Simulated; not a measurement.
# Pr2Hg2, PBE: a self-consistent calculation at fixed positions

Program: an electronic-structure code (development build), plane waves with its own PAW datasets. The cell is strained, with displaced atoms. It was generated, and needn't be a real material.

## Input

Lengths are in Å, energies in eV and positions fractional. Keys for the starting density, mixing and convergence are left out.

```yaml
crystal:
  lattice:
    - [7.757736, -0.005291, -0.14766]
    - [-0.002646, 3.913686, -0.052996]
    - [-0.07383, -0.052996, 3.927354]
  atoms:
    - { symbol: Pr, position: [0.25233, 0.460838, 0.597613], spin: 2.0 }
    - { symbol: Pr, position: [0.752108, 0.600591, 0.522695], spin: -2.0 }
    - { symbol: Hg, position: [0.033996, 0.941936, 0.941533] }
    - { symbol: Hg, position: [0.455144, 0.960434, 0.058158] }
  symmetry: { detect: false, time_reversal: true }
kpoints:
  mp_grid: { grid: [3, 5, 5], shift: [0.5, 0.0, 0.5] }
magnetization:
  spin_polarized: true
scf:
  occupations: { method: fermi_dirac, width: 0.0506 }
  lower_state_search: "off"
hamiltonian:
  pseudopotentials: { kind: paw }
  xc: pbe
basis:
  ecutwfc: 420
```

## Result

- Free energy: -41497.0473 eV per cell, -10374.2618 eV per atom (its zero depends on the PAW datasets)
- Energy extrapolated to zero smearing: -41496.9815 eV per cell
- Valence electrons: 66
- k-points at the start of the run: 38
- Spin: collinear
- Total spin moment of the cell: about -0.3 μB

Electrons near each atom are the smooth valence density's integral over a sphere (radii in Å: Pr 1.40, Hg 1.40). The spheres may overlap, only waves up to 11 Å⁻¹ are summed, and the values aren't ionic charges. The spin moments are the program's own, from other spheres that don't overlap.

| Atom | Electrons | Spin moment, μB |
|---|---|---|
| Pr 1 | 10.49 | 2.21 |
| Pr 2 | 10.41 | -2.38 |
| Hg 3 | 18.71 | 0.00 |
| Hg 4 | 18.67 | 0.01 |

Long-wave Fourier components of the smooth valence density, as its integral over the cell times exp(-iG·r), in electrons:

| h k l | d, Å | Re | Im |
|---|---|---|---|
| 1 0 0 | 7.754 | 0.30 | -9.10 |
| 0 0 1 | 3.924 | 14.3 | 5.59 |
| 0 1 0 | 3.913 | 15.1 | 11.7 |
| 2 0 0 | 3.877 | 11.1 | 2.22 |
| 1 0 -1 | 3.556 | -2.52 | -17.5 |
| 1 -1 0 | 3.496 | 3.42 | -7.09 |
| 1 1 0 | 3.490 | -3.89 | -3.76 |
| 1 0 1 | 3.449 | 2.80 | 2.15 |
| 2 0 -1 | 2.812 | 24.6 | 4.45 |
| 0 1 -1 | 2.809 | 29.2 | 8.16 |
| 2 -1 0 | 2.757 | 28.0 | -3.15 |
| 2 1 0 | 2.751 | 28.2 | 5.67 |
| 0 1 1 | 2.734 | 27.9 | 1.13 |
| 2 0 1 | 2.707 | 31.1 | -2.14 |

This state isn't known to be the ground state. An open f shell has many self-consistent states, and a run often ends in a higher one.
